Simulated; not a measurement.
# C4Ag4S4N4, r2SCAN: a self-consistent calculation at fixed positions

Program: an electronic-structure code (development build), plane waves with its own PAW datasets. The cell is a known structure type with other elements put in, at an estimated volume, with no exact symmetry. It was generated, and needn't be a real material.

## Input

Lengths are in Å, energies in eV and positions fractional. Keys for the starting density, mixing and convergence are left out.

```yaml
crystal:
  lattice:
    - [4.52136764, 4.14057776, 0.01514812]
    - [4.44857025, -4.06064704, -0.04847942]
    - [0.54563102, -0.06053996, -8.24347858]
  atoms:
    - { symbol: C, position: [0.564358, 0.184049, 0.912183] }
    - { symbol: C, position: [0.304719, 0.940624, 0.585842] }
    - { symbol: C, position: [0.446866, 0.809822, 0.080788] }
    - { symbol: C, position: [0.693371, 0.067528, 0.412197] }
    - { symbol: Ag, position: [0.755733, 0.538363, 0.592155] }
    - { symbol: Ag, position: [0.961165, 0.753164, 0.899334] }
    - { symbol: Ag, position: [0.249749, 0.462647, 0.402242] }
    - { symbol: Ag, position: [0.031365, 0.246839, 0.101401] }
    - { symbol: S, position: [0.725412, 0.298197, 0.302252] }
    - { symbol: S, position: [0.200574, 0.77172, 0.205923] }
    - { symbol: S, position: [0.280298, 0.703401, 0.704898] }
    - { symbol: S, position: [0.795073, 0.230048, 0.793976] }
    - { symbol: "N", position: [0.377607, 0.240661, 0.948954] }
    - { symbol: "N", position: [0.266497, 0.13469, 0.552171] }
    - { symbol: "N", position: [0.635464, 0.768274, 0.047548] }
    - { symbol: "N", position: [0.732806, 0.864026, 0.455888] }
kpoints:
  mp_grid: { grid: [3, 3, 3], shift: [0.0, 0.5, 0.0] }
magnetization:
  spin_polarized: false
scf:
  occupations: { method: fermi_dirac }
  lower_state_search: "off"
hamiltonian:
  pseudopotentials: { kind: paw }
  xc: r2scan
basis:
  ecutwfc: 500
```

## Result

- Free energy: -36578.4262 eV per cell, -2286.1516 eV per atom (its zero depends on the PAW datasets)
- Energy extrapolated to zero smearing: -36578.4262 eV per cell
- Valence electrons: 136
- k-points at the start of the run: 14
- Spin: not polarised

Electrons near each atom are the smooth valence density's integral over a sphere (radii in Å: C 1.06, Ag 1.40, S 1.32, N 1.02). The spheres may overlap, only waves up to 11 Å⁻¹ are summed, and the values aren't ionic charges.

| Atom | Electrons |
|---|---|
| C 1 | 4.64 |
| C 2 | 4.68 |
| C 3 | 4.56 |
| C 4 | 4.52 |
| Ag 5 | 17.97 |
| Ag 6 | 17.90 |
| Ag 7 | 17.95 |
| Ag 8 | 17.87 |
| S 9 | 5.69 |
| S 10 | 5.40 |
| S 11 | 5.56 |
| S 12 | 5.55 |
| N 13 | 5.21 |
| N 14 | 5.26 |
| N 15 | 5.25 |
| N 16 | 5.10 |

Long-wave Fourier components of the smooth valence density, as the integral over the cell of the density times exp(-iG·r), in electrons:

| h k l | d, Å | Re | Im |
|---|---|---|---|
| 0 0 1 | 8.241 | -1.06 | -0.05 |
| 1 0 0 | 6.102 | 19.0 | 1.29 |
| 0 1 0 | 5.989 | -18.1 | 0.00 |
| 1 0 1 | 4.991 | 2.18 | 0.16 |
| 0 1 1 | 4.985 | 3.04 | 0.83 |
| 1 0 -1 | 4.822 | 33.2 | 0.79 |
| 0 1 -1 | 4.716 | 35.9 | -0.42 |
| 1 1 0 | 4.473 | -11.1 | 0.32 |
| 0 0 2 | 4.120 | 25.9 | 0.59 |
| 1 -1 0 | 4.100 | 3.24 | 0.04 |
| 1 1 1 | 4.052 | 0.31 | -0.09 |
| 1 1 -1 | 3.821 | 2.06 | 1.17 |
| 1 -1 -1 | 3.694 | -33.7 | 0.59 |
| 1 -1 1 | 3.648 | 34.1 | 0.72 |

This state isn't known to be the ground state.
